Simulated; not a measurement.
# Os4P6I2, r2SCAN: a self-consistent calculation at fixed positions

Program: an electronic-structure code (development build), plane waves with its own PAW datasets. The cell is a known structure type with other elements put in, then strained and with its atoms displaced. It was generated, and needn't be a real material.

## Input

Lengths are in Å, energies in eV and positions fractional. Keys for the starting density, mixing and convergence are left out.

```yaml
crystal:
  lattice:
    - [3.901973, 4.409552, 0.001943]
    - [3.885739, -4.395215, -0.007212]
    - [1.213365, -0.005039, -6.964462]
  atoms:
    - { symbol: Os, position: [0.155659, 0.825354, 0.00628] }
    - { symbol: Os, position: [0.824147, 0.140733, 0.537088] }
    - { symbol: Os, position: [0.669533, 0.344785, 0.928403] }
    - { symbol: Os, position: [0.342356, 0.621973, 0.438749] }
    - { symbol: P, position: [0.182206, 0.097086, 0.696168] }
    - { symbol: P, position: [0.120657, 0.170706, 0.169993] }
    - { symbol: P, position: [0.035696, 0.441519, 0.960238] }
    - { symbol: P, position: [0.455903, 0.035044, 0.449306] }
    - { symbol: P, position: [0.433312, 0.346282, 0.250604] }
    - { symbol: P, position: [0.302752, 0.413616, 0.747764] }
    - { symbol: I, position: [0.64758, 0.90652, 0.947848] }
    - { symbol: I, position: [0.862622, 0.621259, 0.432504] }
kpoints:
  mp_grid: { grid: [3, 3, 3], shift: [0.0, 0.0, 0.5] }
magnetization:
  spin_polarized: false
scf:
  occupations: { method: fermi_dirac }
  lower_state_search: "off"
hamiltonian:
  pseudopotentials: { kind: paw }
  xc: r2scan
basis:
  ecutwfc: 500
```

## Result

- Free energy: -65194.4492 eV per cell, -5432.8708 eV per atom (its zero depends on the PAW datasets)
- Energy extrapolated to zero smearing: -65194.3093 eV per cell
- Valence electrons: 128
- k-points at the start of the run: 14
- Spin: not polarised

Electrons near each atom are the smooth valence density's integral over a sphere (radii in Å: Os 1.40, P 1.39, I 1.40). The spheres may overlap, only waves up to 11 Å⁻¹ are summed, and the values aren't ionic charges.

| Atom | Electrons |
|---|---|
| Os 1 | 14.74 |
| Os 2 | 14.63 |
| Os 3 | 14.90 |
| Os 4 | 14.90 |
| P 5 | 4.97 |
| P 6 | 4.80 |
| P 7 | 5.45 |
| P 8 | 4.92 |
| P 9 | 5.06 |
| P 10 | 5.27 |
| I 11 | 15.06 |
| I 12 | 15.00 |

Long-wave Fourier components of the smooth valence density, as its integral over the cell times exp(-iG·r), in electrons:

| h k l | d, Å | Re | Im |
|---|---|---|---|
| 0 0 1 | 6.964 | 1.16 | 2.26 |
| 1 0 0 | 5.795 | 0.08 | 10.9 |
| 0 1 0 | 5.772 | -1.38 | 4.97 |
| 1 0 1 | 4.767 | -14.7 | -3.02 |
| 0 1 1 | 4.761 | 23.5 | 8.56 |
| 1 -1 0 | 4.402 | -13.3 | 1.56 |
| 1 0 -1 | 4.197 | 1.81 | 1.61 |
| 0 1 -1 | 4.183 | 3.23 | -6.95 |
| 1 1 0 | 3.836 | 14.4 | 7.54 |
| 1 -1 -1 | 3.725 | 0.36 | -10.2 |
| 1 -1 1 | 3.718 | -9.10 | -15.8 |
| 1 1 1 | 3.635 | -0.24 | 3.25 |
| 0 0 2 | 3.482 | 46.3 | 24.2 |
| 0 1 2 | 3.171 | -7.33 | 0.61 |

This state isn't known to be the ground state.
